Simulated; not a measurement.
# Tb2Ni2Mg3, PBE: a self-consistent calculation at fixed positions

Program: an electronic-structure code (development build), plane waves with its own PAW datasets. The cell is strained, with displaced atoms. It was generated, and needn't be a real material.

## Input

Lengths are in Å, energies in eV and positions fractional. Keys for the starting density, mixing and convergence are left out.

```yaml
crystal:
  lattice:
    - [3.973783, -0.090794, 0.034226]
    - [2.228812, -10.863555, 0.315748]
    - [-0.031469, 0.103051, -3.756507]
  atoms:
    - { symbol: Tb, position: [0.159353, 0.658309, 0.998874], spin: 6.0 }
    - { symbol: Tb, position: [0.788455, 0.380053, 0.971023], spin: -6.0 }
    - { symbol: Ni, position: [0.312262, 0.423871, 0.500613], spin: 2.0 }
    - { symbol: Ni, position: [0.721913, 0.556157, 0.5051], spin: -2.0 }
    - { symbol: Mg, position: [0.485663, 0.167056, 0.581817] }
    - { symbol: Mg, position: [0.560419, 0.84404, 0.517293] }
    - { symbol: Mg, position: [0.039319, 0.002701, 0.997429] }
kpoints:
  mp_grid: { grid: [5, 2, 5], shift: [0.0, 0.5, 0.0] }
magnetization:
  spin_polarized: true
scf:
  occupations: { method: methfessel_paxton, width: 0.1256 }
hamiltonian:
  pseudopotentials: { kind: paw }
  xc: pbe
basis:
  ecutwfc: 420
```

## Result

- Free energy: -37339.3898 eV per cell, -5334.1985 eV per atom (its zero depends on the PAW datasets)
- Energy extrapolated to zero smearing: -37339.3922 eV per cell
- Valence electrons: 104
- k-points at the start of the run: 25
- Spin: collinear
- Total spin moment of the cell: about 0.1 μB

Electrons near each atom are the smooth valence density's integral over a sphere (radii in Å: Tb 1.40, Ni 1.38, Mg 1.40). The spheres may overlap, only waves up to 11 Å⁻¹ are summed, and the values aren't ionic charges. The spin moments are the program's own, from other spheres that don't overlap.

| Atom | Electrons | Spin moment, μB |
|---|---|---|
| Tb 1 | 16.71 | 5.86 |
| Tb 2 | 16.92 | -5.83 |
| Ni 3 | 17.73 | -0.06 |
| Ni 4 | 17.72 | -0.03 |
| Mg 5 | 8.82 | 0.01 |
| Mg 6 | 8.85 | 0.00 |
| Mg 7 | 8.80 | 0.01 |

Long-wave Fourier components of the smooth valence density, as its integral over the cell times exp(-iG·r), in electrons:

| h k l | d, Å | Re | Im |
|---|---|---|---|
| 0 1 0 | 10.798 | -35.4 | 0.25 |
| 0 2 0 | 5.399 | 17.6 | 4.38 |
| 1 1 0 | 3.936 | 5.02 | 0.64 |
| 1 0 0 | 3.874 | -5.38 | 2.98 |
| 0 0 1 | 3.752 | -10.1 | 7.89 |
| 0 1 -1 | 3.605 | 6.56 | 3.01 |
| 0 3 0 | 3.599 | 4.49 | -8.54 |
| 1 2 0 | 3.544 | 0.78 | -0.62 |
| 0 1 1 | 3.486 | 14.5 | 3.33 |
| 1 -1 0 | 3.413 | -2.23 | -11.2 |
| 0 2 -1 | 3.163 | -10.1 | -1.56 |
| 0 2 1 | 3.005 | -8.75 | -4.40 |
| 1 3 0 | 2.990 | 15.5 | -10.8 |
| 1 -2 0 | 2.860 | 9.40 | 10.7 |

This state isn't known to be the ground state. An open f shell has many self-consistent states, and a run often ends in a higher one.
